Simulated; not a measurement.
# Te2, PBE: a self-consistent calculation at fixed positions

Program: an electronic-structure code (development build), plane waves with its own PAW datasets. The system is an isolated atom, molecule or cluster in a periodic box.

## Input

Lengths are in Å, energies in eV and positions fractional. Keys for the starting density, mixing and convergence are left out.

```yaml
crystal:
  lattice:
    - [8.917189, 0.0, 0.0]
    - [0.0, 11.50025, 0.0]
    - [0.0, 0.0, 10.071151]
  atoms:
    - { symbol: Te, position: [0.048027, 0.66162, 0.454197] }
    - { symbol: Te, position: [0.976164, 0.91991, 0.282422] }
kpoints:
  mp_grid: { grid: [1, 1, 1], shift: [0.0, 0.0, 0.0] }
magnetization:
  spin_polarized: false
scf:
  occupations: { method: fermi_dirac }
  lower_state_search: "off"
hamiltonian:
  pseudopotentials: { kind: paw }
  xc: pbe
basis:
  ecutwfc: 420
```

## Result

- Free energy: -13956.2606 eV per cell, -6978.1303 eV per atom (its zero depends on the PAW datasets)
- Energy extrapolated to zero smearing: -13956.1147 eV per cell
- Valence electrons: 32
- k-points at the start of the run: 1
- Spin: not polarised

Electrons near each atom are the smooth valence density's integral over a sphere (radii in Å: Te 1.40). The spheres may overlap, only waves up to 11 Å⁻¹ are summed, and the values aren't ionic charges.

| Atom | Electrons |
|---|---|
| Te 1 | 13.78 |
| Te 2 | 13.78 |

Long-wave Fourier components of the smooth valence density, as its integral over the cell times exp(-iG·r), in electrons:

| h k l | d, Å | Re | Im |
|---|---|---|---|
| 0 1 0 | 11.500 | 5.36 | 20.5 |
| 0 0 1 | 10.071 | -17.5 | -19.1 |
| 1 0 0 | 8.917 | 28.8 | -2.19 |
| 0 1 1 | 7.577 | 15.0 | -23.3 |
| 0 1 -1 | 7.577 | -5.71 | -3.03 |
| 1 1 0 | 7.047 | 7.72 | 22.4 |
| 1 -1 0 | 7.047 | 2.61 | -14.3 |
| 1 0 1 | 6.676 | -14.8 | -13.8 |
| 1 0 -1 | 6.676 | -16.5 | 20.9 |
| 1 1 1 | 5.774 | 12.7 | -23.6 |
| 1 1 -1 | 5.774 | -10.7 | -4.67 |
| 1 -1 -1 | 5.774 | 14.2 | 18.8 |
| 0 2 0 | 5.750 | 1.10 | -0.62 |
| 0 0 2 | 5.036 | -1.02 | 12.1 |

This state isn't known to be the ground state.
